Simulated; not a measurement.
# TmS2Rb, PBE: a self-consistent calculation at fixed positions

Program: an electronic-structure code (development build), plane waves with its own PAW datasets. The cell is disordered. It was generated, and needn't be a real material.

## Input

Lengths are in Å, energies in eV and positions fractional. Keys for the starting density, mixing and convergence are left out.

```yaml
crystal:
  lattice:
    - [4.24516, -0.334471, 1.22265]
    - [-0.253823, 4.692542, -0.129587]
    - [-0.607202, -0.564388, 5.207961]
  atoms:
    - { symbol: Tm, position: [0.707448, 0.635253, 0.703302] }
    - { symbol: S, position: [0.787505, 0.171844, 0.951091] }
    - { symbol: S, position: [0.201288, 0.9086, 0.919755] }
    - { symbol: Rb, position: [0.262832, 0.450837, 0.24622] }
kpoints:
  mp_grid: { grid: [4, 4, 4], shift: [0.5, 0.0, 0.5] }
magnetization:
  spin_polarized: false
scf:
  occupations: { method: fermi_dirac }
  lower_state_search: "off"
hamiltonian:
  pseudopotentials: { kind: paw }
  xc: pbe
basis:
  ecutwfc: 420
```

## Result

- Free energy: -17984.2887 eV per cell, -4496.0722 eV per atom (its zero depends on the PAW datasets)
- Energy extrapolated to zero smearing: -17984.0974 eV per cell
- Valence electrons: 44
- k-points at the start of the run: 32
- Spin: not polarised

Electrons near each atom are the smooth valence density's integral over a sphere (radii in Å: Tm 1.40, S 1.32, Rb 1.40). The spheres may overlap, only waves up to 11 Å⁻¹ are summed, and the values aren't ionic charges.

| Atom | Electrons |
|---|---|
| Tm 1 | 20.98 |
| S 2 | 5.40 |
| S 3 | 5.41 |
| Rb 4 | 7.60 |

Long-wave Fourier components of the smooth valence density, as its integral over the cell times exp(-iG·r), in electrons:

| h k l | d, Å | Re | Im |
|---|---|---|---|
| 0 0 1 | 5.166 | 3.14 | 16.0 |
| 0 1 0 | 4.631 | -12.8 | 11.0 |
| 1 0 0 | 4.336 | -3.16 | 12.1 |
| 0 1 -1 | 3.649 | 21.5 | -0.85 |
| 1 0 1 | 3.610 | -17.6 | -7.82 |
| 1 -1 0 | 3.365 | 13.5 | -3.96 |
| 0 1 1 | 3.278 | -6.79 | -9.15 |
| 1 -1 1 | 3.118 | 4.66 | 12.7 |
| 1 0 -1 | 3.093 | 21.3 | -1.15 |
| 1 1 0 | 2.997 | -5.03 | -10.2 |
| 1 1 1 | 2.637 | 21.1 | -2.61 |
| 1 -1 -1 | 2.594 | -15.4 | -9.02 |
| 0 0 2 | 2.583 | -13.0 | -5.54 |
| 1 1 -1 | 2.551 | -9.89 | 8.59 |

This state isn't known to be the ground state.
